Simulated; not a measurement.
# Ge4Rh4Lu4, RPBE: a self-consistent calculation at fixed positions

Program: an electronic-structure code (development build), plane waves with its own PAW datasets. The cell matches entry 1521569 of the Crystallography Open Database, at 1.033 times its volume per atom.

## Input

Lengths are in Å, energies in eV and positions fractional. Keys for the starting density, mixing and convergence are left out.

```yaml
crystal:
  lattice:
    - [6.809998, 0.0, 0.0]
    - [0.0, 4.262315, 0.0]
    - [0.0, 0.0, 7.575314]
  atoms:
    - { symbol: Ge, position: [0.788, 0.25, 0.607] }
    - { symbol: Ge, position: [0.712, 0.75, 0.107] }
    - { symbol: Ge, position: [0.288, 0.25, 0.893] }
    - { symbol: Ge, position: [0.212, 0.75, 0.393] }
    - { symbol: Rh, position: [0.155, 0.25, 0.561] }
    - { symbol: Rh, position: [0.345, 0.75, 0.061] }
    - { symbol: Rh, position: [0.655, 0.25, 0.939] }
    - { symbol: Rh, position: [0.845, 0.75, 0.439] }
    - { symbol: Lu, position: [0.506, 0.25, 0.301] }
    - { symbol: Lu, position: [0.994, 0.75, 0.801] }
    - { symbol: Lu, position: [0.006, 0.25, 0.199] }
    - { symbol: Lu, position: [0.494, 0.75, 0.699] }
kpoints:
  mp_grid: { grid: [3, 4, 3], shift: [0.0, 0.5, 0.0] }
magnetization:
  spin_polarized: false
scf:
  occupations: { method: gaussian, width: 0.0347 }
  lower_state_search: "off"
hamiltonian:
  pseudopotentials: { kind: paw }
  xc: rpbe
basis:
  ecutwfc: 420
```

## Result

- Free energy: -101834.3936 eV per cell, -8486.1995 eV per atom (its zero depends on the PAW datasets)
- Energy extrapolated to zero smearing: -101834.3933 eV per cell
- Valence electrons: 224
- k-points at the start of the run: 8
- Spin: not polarised

Electrons near each atom are the smooth valence density's integral over a sphere (radii in Å: Ge 1.40, Rh 1.40, Lu 1.40). The spheres may overlap, only waves up to 11 Å⁻¹ are summed, and the values aren't ionic charges.

| Atom | Electrons |
|---|---|
| Ge 1 | 13.26 |
| Ge 2 | 13.26 |
| Ge 3 | 13.26 |
| Ge 4 | 13.26 |
| Rh 5 | 16.41 |
| Rh 6 | 16.41 |
| Rh 7 | 16.41 |
| Rh 8 | 16.41 |
| Lu 9 | 22.90 |
| Lu 10 | 22.90 |
| Lu 11 | 22.90 |
| Lu 12 | 22.90 |

Long-wave Fourier components of the smooth valence density, as its integral over the cell times exp(-iG·r), in electrons:

| h k l | d, Å | Re | Im |
|---|---|---|---|
| 1 0 1 | 5.064 | -11.9 | 0.00 |
| 1 0 -1 | 5.064 | -11.9 | 0.00 |
| 0 0 2 | 3.788 | -15.8 | 0.00 |
| 0 1 1 | 3.715 | -27.1 | 0.00 |
| 0 1 -1 | 3.715 | 27.1 | 0.00 |
| 2 0 0 | 3.405 | 19.0 | 0.00 |
| 1 0 2 | 3.310 | 10.5 | 0.00 |
| 1 0 -2 | 3.310 | -10.5 | 0.00 |
| 1 1 1 | 3.261 | 3.59 | 0.00 |
| 1 1 -1 | 3.261 | 3.59 | 0.00 |
| 1 -1 1 | 3.261 | -3.59 | 0.00 |
| 1 -1 -1 | 3.261 | -3.59 | 0.00 |
| 2 0 1 | 3.106 | -0.97 | 0.00 |
| 2 0 -1 | 3.106 | 0.97 | 0.00 |

This state isn't known to be the ground state.
